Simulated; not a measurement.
# Ba2Fe2Al6, a composed functional: a self-consistent calculation at fixed positions

Program: an electronic-structure code (development build), plane waves with its own PAW datasets. The cell is a known structure type with other elements put in, then strained and with its atoms displaced. It was generated, and needn't be a real material.

## Input

Lengths are in Å, energies in eV and positions fractional. Keys for the starting density, mixing and convergence are left out.

```yaml
crystal:
  lattice:
    - [6.166126, -0.221257, -0.013797]
    - [-3.274677, 5.352276, 0.039822]
    - [-0.010861, 0.029929, 4.631177]
  atoms:
    - { symbol: Ba, position: [0.321385, 0.653365, 0.222979] }
    - { symbol: Ba, position: [0.674612, 0.317417, 0.742569] }
    - { symbol: Fe, position: [0.004378, 0.006075, 0.000439] }
    - { symbol: Fe, position: [0.992584, 0.00085, 0.499703] }
    - { symbol: Al, position: [0.186846, 0.349138, 0.737894] }
    - { symbol: Al, position: [0.684906, 0.847761, 0.74838] }
    - { symbol: Al, position: [0.162681, 0.816948, 0.747132] }
    - { symbol: Al, position: [0.804017, 0.655772, 0.252713] }
    - { symbol: Al, position: [0.355564, 0.185439, 0.23526] }
    - { symbol: Al, position: [0.846894, 0.167688, 0.218051] }
kpoints:
  mp_grid: { grid: [4, 4, 4], shift: [0.5, 0.0, 0.0] }
magnetization:
  spin_polarized: false
scf:
  occupations: { method: fermi_dirac }
  lower_state_search: "off"
hamiltonian:
  pseudopotentials: { kind: paw }
  xc: { exchange: { pbe: 0.87, rpbe: 0.13 }, correlation: pbe }
basis:
  ecutwfc: 420
```

## Result

- Free energy: -24083.3151 eV per cell, -2408.3315 eV per atom (its zero depends on the PAW datasets)
- Energy extrapolated to zero smearing: -24083.1871 eV per cell
- Valence electrons: 70
- k-points at the start of the run: 32
- Spin: not polarised

Electrons near each atom are the smooth valence density's integral over a sphere (radii in Å: Ba 1.40, Fe 1.40, Al 1.40). The spheres may overlap, only waves up to 11 Å⁻¹ are summed, and the values aren't ionic charges.

| Atom | Electrons |
|---|---|
| Ba 1 | 7.82 |
| Ba 2 | 7.82 |
| Fe 3 | 17.30 |
| Fe 4 | 17.22 |
| Al 5 | 2.84 |
| Al 6 | 3.36 |
| Al 7 | 2.58 |
| Al 8 | 2.78 |
| Al 9 | 2.77 |
| Al 10 | 3.04 |

Long-wave Fourier components of the smooth valence density, as its integral over the cell times exp(-iG·r), in electrons:

| h k l | d, Å | Re | Im |
|---|---|---|---|
| 1 -1 0 | 5.480 | 23.1 | 1.76 |
| 0 1 0 | 5.231 | 23.2 | -1.33 |
| 1 0 0 | 5.144 | 23.9 | 0.42 |
| 0 0 1 | 4.631 | 1.04 | 0.05 |
| 1 -1 -1 | 3.555 | -6.20 | 1.22 |
| 1 -1 1 | 3.520 | 5.51 | -0.49 |
| 0 1 1 | 3.489 | 5.77 | 0.85 |
| 1 0 1 | 3.447 | -6.36 | -1.60 |
| 0 1 -1 | 3.446 | -6.06 | -0.52 |
| 1 0 -1 | 3.437 | 5.95 | -1.69 |
| 1 -2 0 | 3.133 | 29.8 | 0.24 |
| 2 -1 0 | 3.077 | 29.4 | 0.98 |
| 1 1 0 | 2.944 | 28.5 | 0.67 |
| 2 -2 0 | 2.740 | 18.8 | 1.79 |

This state isn't known to be the ground state.
